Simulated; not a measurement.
# Yb2Zn4, PBE: a self-consistent calculation at fixed positions

Program: an electronic-structure code (development build), plane waves with its own PAW datasets. The cell is strained, with displaced atoms. It was generated, and needn't be a real material.

## Input

Lengths are in Å, energies in eV and positions fractional. Keys for the starting density, mixing and convergence are left out.

```yaml
crystal:
  lattice:
    - [-2.479763, 3.844563, 3.960575]
    - [4.730708, -0.043685, -0.095969]
    - [2.409789, 3.795045, -3.95493]
  atoms:
    - { symbol: Yb, position: [0.805371, 0.555595, 0.699494] }
    - { symbol: Yb, position: [0.203823, 0.44955, 0.30004] }
    - { symbol: Zn, position: [0.211045, 0.149413, 0.895155] }
    - { symbol: Zn, position: [0.617199, 0.167198, 0.278318] }
    - { symbol: Zn, position: [0.7851, 0.835985, 0.110658] }
    - { symbol: Zn, position: [0.389701, 0.825706, 0.721094] }
kpoints:
  mp_grid: { grid: [4, 5, 4], shift: [0.5, 0.0, 0.5] }
magnetization:
  spin_polarized: false
scf:
  occupations: { method: gaussian, width: 0.2019 }
  lower_state_search: "off"
hamiltonian:
  pseudopotentials: { kind: paw }
  xc: pbe
basis:
  ecutwfc: 420
```

## Result

- Free energy: -40867.8246 eV per cell, -6811.3041 eV per atom (its zero depends on the PAW datasets)
- Energy extrapolated to zero smearing: -40867.7566 eV per cell
- Valence electrons: 96
- k-points at the start of the run: 40
- Spin: not polarised

Electrons near each atom are the smooth valence density's integral over a sphere (radii in Å: Yb 1.40, Zn 1.40). The spheres may overlap, only waves up to 11 Å⁻¹ are summed, and the values aren't ionic charges.

| Atom | Electrons |
|---|---|
| Yb 1 | 21.93 |
| Yb 2 | 21.93 |
| Zn 3 | 11.17 |
| Zn 4 | 11.15 |
| Zn 5 | 11.18 |
| Zn 6 | 11.13 |

Long-wave Fourier components of the smooth valence density, as its integral over the cell times exp(-iG·r), in electrons:

| h k l | d, Å | Re | Im |
|---|---|---|---|
| 1 0 0 | 5.465 | 1.94 | 0.03 |
| 0 0 1 | 5.460 | -0.19 | -0.33 |
| 1 -1 -1 | 4.119 | -16.4 | -0.10 |
| 1 -1 0 | 4.053 | 0.56 | 0.18 |
| 0 1 1 | 3.987 | -0.58 | 0.08 |
| 0 1 0 | 3.974 | -15.7 | 1.28 |
| 1 0 -1 | 3.907 | 12.1 | -0.94 |
| 1 0 1 | 3.819 | -7.19 | 0.63 |
| 2 -1 -1 | 2.864 | -27.4 | 0.65 |
| 1 -1 -2 | 2.839 | 28.4 | -0.88 |
| 2 -1 0 | 2.824 | 43.4 | -2.22 |
| 0 1 2 | 2.778 | 42.7 | -0.31 |
| 1 -1 1 | 2.775 | 42.0 | -1.01 |
| 0 1 -1 | 2.765 | 29.9 | -0.17 |

This state isn't known to be the ground state.
